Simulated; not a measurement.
# SAg, PBE: a self-consistent calculation at fixed positions

Program: an electronic-structure code (development build), plane waves with its own PAW datasets. The system is an isolated atom, molecule or cluster in a periodic box.

## Input

Lengths are in Å, energies in eV and positions fractional. Keys for the starting density, mixing and convergence are left out.

```yaml
crystal:
  lattice:
    - [6.647428, 0.0, 0.0]
    - [0.0, 10.086492, 0.0]
    - [0.0, 0.0, 9.861412]
  atoms:
    - { symbol: S, position: [0.985558, 0.921732, 0.94593] }
    - { symbol: Ag, position: [0.050713, 0.871353, 0.210595] }
kpoints:
  mp_grid: { grid: [1, 1, 1], shift: [0.0, 0.0, 0.0] }
magnetization:
  spin_polarized: false
scf:
  occupations: { method: fermi_dirac }
  lower_state_search: "off"
hamiltonian:
  pseudopotentials: { kind: paw }
  xc: pbe
basis:
  ecutwfc: 420
```

## Result

- Free energy: -8488.8952 eV per cell, -4244.4476 eV per atom (its zero depends on the PAW datasets)
- Energy extrapolated to zero smearing: -8488.7828 eV per cell
- Valence electrons: 25
- k-points at the start of the run: 1
- Spin: not polarised

Electrons near each atom are the smooth valence density's integral over a sphere (radii in Å: S 1.32, Ag 1.40). The spheres may overlap, only waves up to 11 Å⁻¹ are summed, and the values aren't ionic charges.

| Atom | Electrons |
|---|---|
| S 1 | 4.86 |
| Ag 2 | 17.76 |

Long-wave Fourier components of the smooth valence density, as its integral over the cell times exp(-iG·r), in electrons:

| h k l | d, Å | Re | Im |
|---|---|---|---|
| 0 1 0 | 10.086 | 17.5 | 15.7 |
| 0 0 1 | 9.861 | 9.97 | -15.5 |
| 0 1 1 | 7.051 | 18.7 | -4.56 |
| 0 1 -1 | 7.051 | -3.87 | 15.6 |
| 1 0 0 | 6.647 | 21.4 | -4.88 |
| 1 1 0 | 5.550 | 18.5 | 10.4 |
| 1 -1 0 | 5.550 | 11.5 | -16.8 |
| 1 0 1 | 5.512 | 3.28 | -14.5 |
| 1 0 -1 | 5.512 | 13.5 | 12.7 |
| 0 2 0 | 5.043 | 1.76 | 19.8 |
| 0 0 2 | 4.931 | -10.5 | -4.98 |
| 1 1 1 | 4.837 | 13.4 | -8.26 |
| 1 1 -1 | 4.837 | 0.48 | 16.5 |
| 1 -1 1 | 4.837 | -7.83 | -10.5 |

This state isn't known to be the ground state.
